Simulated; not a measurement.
# Sc4Si8Mn4, PBE: a self-consistent calculation at fixed positions

Program: an electronic-structure code (development build), plane waves with its own PAW datasets. The cell is a known structure type with other elements put in, at an estimated volume. It was generated, and needn't be a real material.

## Input

Lengths are in Å, energies in eV and positions fractional. Keys for the starting density, mixing and convergence are left out.

```yaml
crystal:
  lattice:
    - [6.282986, 0.0, 0.0]
    - [0.0, 4.019233, 0.0]
    - [0.0, 0.0, 9.503365]
  atoms:
    - { symbol: Sc, position: [0.2385, 0.25, 0.3181] }
    - { symbol: Sc, position: [0.2615, 0.75, 0.8181] }
    - { symbol: Sc, position: [0.7385, 0.25, 0.1819] }
    - { symbol: Sc, position: [0.7615, 0.75, 0.6819] }
    - { symbol: Si, position: [0.2318, 0.25, 0.0282] }
    - { symbol: Si, position: [0.2682, 0.75, 0.5282] }
    - { symbol: Si, position: [0.7318, 0.25, 0.4718] }
    - { symbol: Si, position: [0.7682, 0.75, 0.9718] }
    - { symbol: Mn, position: [0.5832, 0.25, 0.9008], spin: 4.5 }
    - { symbol: Mn, position: [0.9168, 0.75, 0.4008], spin: 4.5 }
    - { symbol: Mn, position: [0.0832, 0.25, 0.5992], spin: 4.5 }
    - { symbol: Mn, position: [0.4168, 0.75, 0.0992], spin: 4.5 }
    - { symbol: Si, position: [0.9573, 0.25, 0.8413] }
    - { symbol: Si, position: [0.5427, 0.75, 0.3413] }
    - { symbol: Si, position: [0.4573, 0.25, 0.6587] }
    - { symbol: Si, position: [0.0427, 0.75, 0.1587] }
kpoints:
  mp_grid: { grid: [3, 5, 2], shift: [0.5, 0.5, 0.5] }
magnetization:
  spin_polarized: true
scf:
  occupations: { method: fermi_dirac }
hamiltonian:
  pseudopotentials: { kind: paw }
  xc: pbe
basis:
  ecutwfc: 420
```

## Result

- Free energy: -29233.5503 eV per cell, -1827.0969 eV per atom (its zero depends on the PAW datasets)
- Energy extrapolated to zero smearing: -29233.3866 eV per cell
- Valence electrons: 136
- k-points at the start of the run: 6
- Spin: collinear
- Total spin moment of the cell: about 6.9 μB

Electrons near each atom are the smooth valence density's integral over a sphere (radii in Å: Sc 1.40, Si 1.40, Mn 1.40). The spheres may overlap, only waves up to 11 Å⁻¹ are summed, and the values aren't ionic charges. The spin moments are the program's own, from other spheres that don't overlap.

| Atom | Electrons | Spin moment, μB |
|---|---|---|
| Sc 1 | 9.71 | -0.04 |
| Sc 2 | 9.71 | -0.04 |
| Sc 3 | 9.71 | -0.04 |
| Sc 4 | 9.71 | -0.04 |
| Si 5 | 3.65 | -0.05 |
| Si 6 | 3.65 | -0.05 |
| Si 7 | 3.65 | -0.05 |
| Si 8 | 3.65 | -0.05 |
| Mn 9 | 14.82 | 1.81 |
| Mn 10 | 14.82 | 1.81 |
| Mn 11 | 14.82 | 1.81 |
| Mn 12 | 14.82 | 1.81 |
| Si 13 | 3.63 | -0.04 |
| Si 14 | 3.63 | -0.04 |
| Si 15 | 3.63 | -0.04 |
| Si 16 | 3.63 | -0.04 |

Long-wave Fourier components of the smooth valence density, as its integral over the cell times exp(-iG·r), in electrons:

| h k l | d, Å | Re | Im |
|---|---|---|---|
| 1 0 1 | 5.241 | -31.5 | 0.00 |
| 1 0 -1 | 5.241 | -31.5 | 0.00 |
| 0 0 2 | 4.752 | -1.07 | 0.00 |
| 1 0 2 | 3.790 | -3.88 | 0.00 |
| 1 0 -2 | 3.790 | 3.88 | 0.00 |
| 0 1 1 | 3.702 | 4.98 | 0.00 |
| 0 1 -1 | 3.702 | -4.98 | 0.00 |
| 1 1 1 | 3.189 | 24.3 | 0.00 |
| 1 1 -1 | 3.189 | 24.3 | 0.00 |
| 1 -1 1 | 3.189 | -24.3 | 0.00 |
| 1 -1 -1 | 3.189 | -24.3 | 0.00 |
| 2 0 0 | 3.142 | -5.16 | 0.00 |
| 2 0 1 | 2.983 | 15.8 | 0.00 |
| 2 0 -1 | 2.983 | -15.8 | 0.00 |

This state isn't known to be the ground state.
